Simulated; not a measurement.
# MnCo, PBE with spin-orbit coupling: a self-consistent calculation at fixed positions

Program: an electronic-structure code (development build), plane waves with its own PAW datasets. The cell is a known structure type with other elements put in, at an estimated volume, with no exact symmetry. It was generated, and needn't be a real material.

## Input

Lengths are in Å, energies in eV and positions fractional. Keys for the starting density, mixing and convergence are left out.

```yaml
crystal:
  lattice:
    - [2.89842866, 0.04295496, -0.00347626]
    - [-0.11369316, 2.82956542, 0.09072246]
    - [0.08203265, -0.03374315, 2.98372142]
  atoms:
    - { symbol: Mn, position: [0.008435219, 0.992889038, 0.981860679], spin: 2.6, spin_axis: [0.53221, -0.80782, 0.25332] }
    - { symbol: Co, position: [0.507570767, 0.505597761, 0.488801892], spin: 1.73, spin_axis: [0.53944, -0.43688, -0.71982] }
kpoints:
  mp_grid: { grid: [6, 6, 6], shift: [0.0, 0.5, 0.5] }
magnetization:
  noncollinear: true
  spin_orbit: true
scf:
  occupations: { method: methfessel_paxton, width: 0.0474 }
hamiltonian:
  pseudopotentials: { kind: paw_fr }
  xc: pbe
basis:
  ecutwfc: 420
```

## Result

The moments were held by a constraint that the input above leaves out: spin_locking {"lock_directions": true}.

- Free energy: -9025.2445 eV per cell, -4512.6223 eV per atom (its zero depends on the PAW datasets)
- Energy extrapolated to zero smearing: -9025.2445 eV per cell
- Valence electrons: 32
- k-points at the start of the run: 216
- Spin: spinor wavefunctions
- Total spin moment of the cell: about (2.3, -3.1, -0.1) μB

Electrons near each atom are the smooth valence density's integral over a sphere (radii in Å: Mn 1.40, Co 1.39). The spheres may overlap, only waves up to 11 Å⁻¹ are summed, and the values aren't ionic charges. The spin moments are the program's own, under a smooth weight round each atom that overlaps its neighbours', so an atom can show some of a neighbour's spin and they needn't add up to the total.

| Atom | Electrons | Spin moment (x, y, z), μB |
|---|---|---|
| Mn 1 | 14.66 | 1.54, -2.34, 0.73 |
| Co 2 | 16.82 | 0.70, -0.60, -0.85 |

Long-wave Fourier components of the smooth valence density, as its integral over the cell times exp(-iG·r), in electrons:

| h k l | d, Å | Re | Im |
|---|---|---|---|
| 0 0 1 | 2.983 | -2.25 | 0.30 |
| 1 0 0 | 2.897 | -2.21 | 0.05 |
| 0 1 0 | 2.832 | -2.20 | 0.88 |
| 1 0 1 | 2.107 | 17.8 | 0.70 |
| 0 1 1 | 2.075 | 17.5 | 1.57 |
| 1 -1 0 | 2.052 | 17.3 | -0.87 |
| 1 0 -1 | 2.051 | 17.2 | -2.41 |
| 0 1 -1 | 2.033 | 17.1 | -1.54 |
| 1 1 0 | 1.999 | 16.9 | -0.85 |
| 1 -1 1 | 1.694 | -1.92 | -0.37 |
| 1 -1 -1 | 1.687 | -2.04 | -0.62 |
| 1 1 1 | 1.687 | -1.96 | 0.75 |
| 1 1 -1 | 1.636 | -1.86 | 0.47 |
| 0 0 2 | 1.492 | 12.0 | 2.15 |
